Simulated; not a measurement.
# Au4P6, LDA with spin-orbit coupling: a self-consistent calculation at fixed positions

Program: an electronic-structure code (development build), plane waves with its own PAW datasets. The cell is a crystal's, with a point defect. It was generated, and needn't be a real material.

## Input

Lengths are in Å, energies in eV and positions fractional. Keys for the starting density, mixing and convergence are left out.

```yaml
crystal:
  lattice:
    - [5.755379, 0.022533, 0.028223]
    - [2.849943, -7.138531, 0.021767]
    - [1.426153, 0.010371, -4.414195]
  atoms:
    - { symbol: Au, position: [0.128633, 0.777518, 0.967353] }
    - { symbol: Au, position: [0.886347, 0.209846, 0.056] }
    - { symbol: P, position: [0.49774, 0.4934, 0.512756] }
    - { symbol: Au, position: [0.020408, 0.490441, 0.463343] }
    - { symbol: Au, position: [0.692092, 0.000717, 0.501302] }
    - { symbol: P, position: [0.316219, 0.0303, 0.455312] }
    - { symbol: P, position: [0.594602, 0.227293, 0.793069] }
    - { symbol: P, position: [0.201849, 0.2612, 0.139534] }
    - { symbol: P, position: [0.446671, 0.739245, 0.168664] }
    - { symbol: P, position: [0.810082, 0.759294, 0.80102] }
kpoints:
  mp_grid: { grid: [4, 3, 4], shift: [0.5, 0.0, 0.0] }
magnetization:
  noncollinear: true
  spin_orbit: true
scf:
  occupations: { method: fermi_dirac }
hamiltonian:
  pseudopotentials: { kind: paw_fr }
  xc: lda
basis:
  ecutwfc: 420
```

## Result

- Free energy: -55957.0720 eV per cell, -5595.7072 eV per atom (its zero depends on the PAW datasets)
- Energy extrapolated to zero smearing: -55957.0095 eV per cell
- Valence electrons: 106
- k-points at the start of the run: 24
- Spin: spinor wavefunctions, with every site's spin moment under 0.01 μB

Electrons near each atom are the smooth valence density's integral over a sphere (radii in Å: Au 1.40, P 1.39). The spheres may overlap, only waves up to 11 Å⁻¹ are summed, and the values aren't ionic charges.

| Atom | Electrons |
|---|---|
| Au 1 | 18.11 |
| Au 2 | 18.17 |
| P 3 | 4.38 |
| Au 4 | 18.01 |
| Au 5 | 18.49 |
| P 6 | 4.82 |
| P 7 | 5.22 |
| P 8 | 5.47 |
| P 9 | 4.81 |
| P 10 | 5.11 |

Long-wave Fourier components of the smooth valence density, as the integral over the cell of the density times exp(-iG·r), in electrons:

| h k l | d, Å | Re | Im |
|---|---|---|---|
| 0 1 0 | 7.150 | 7.46 | -1.74 |
| 1 0 0 | 5.133 | 24.4 | 9.16 |
| 1 1 0 | 5.110 | 2.68 | 13.6 |
| 0 0 1 | 4.421 | -1.51 | -5.16 |
| 1 0 1 | 3.950 | 11.2 | -15.7 |
| 1 1 1 | 3.936 | 27.4 | -10.4 |
| 0 1 -1 | 3.764 | 12.7 | -0.49 |
| 0 1 1 | 3.757 | -2.15 | 4.43 |
| 1 -1 0 | 3.610 | -27.8 | 14.4 |
| 1 2 0 | 3.586 | -2.51 | 10.7 |
| 0 2 0 | 3.575 | -2.43 | -1.50 |
| 1 -1 1 | 3.120 | 13.0 | -7.31 |
| 1 2 1 | 3.098 | -14.7 | -11.1 |
| 1 0 -1 | 2.960 | 11.4 | -5.67 |

This state isn't known to be the ground state.
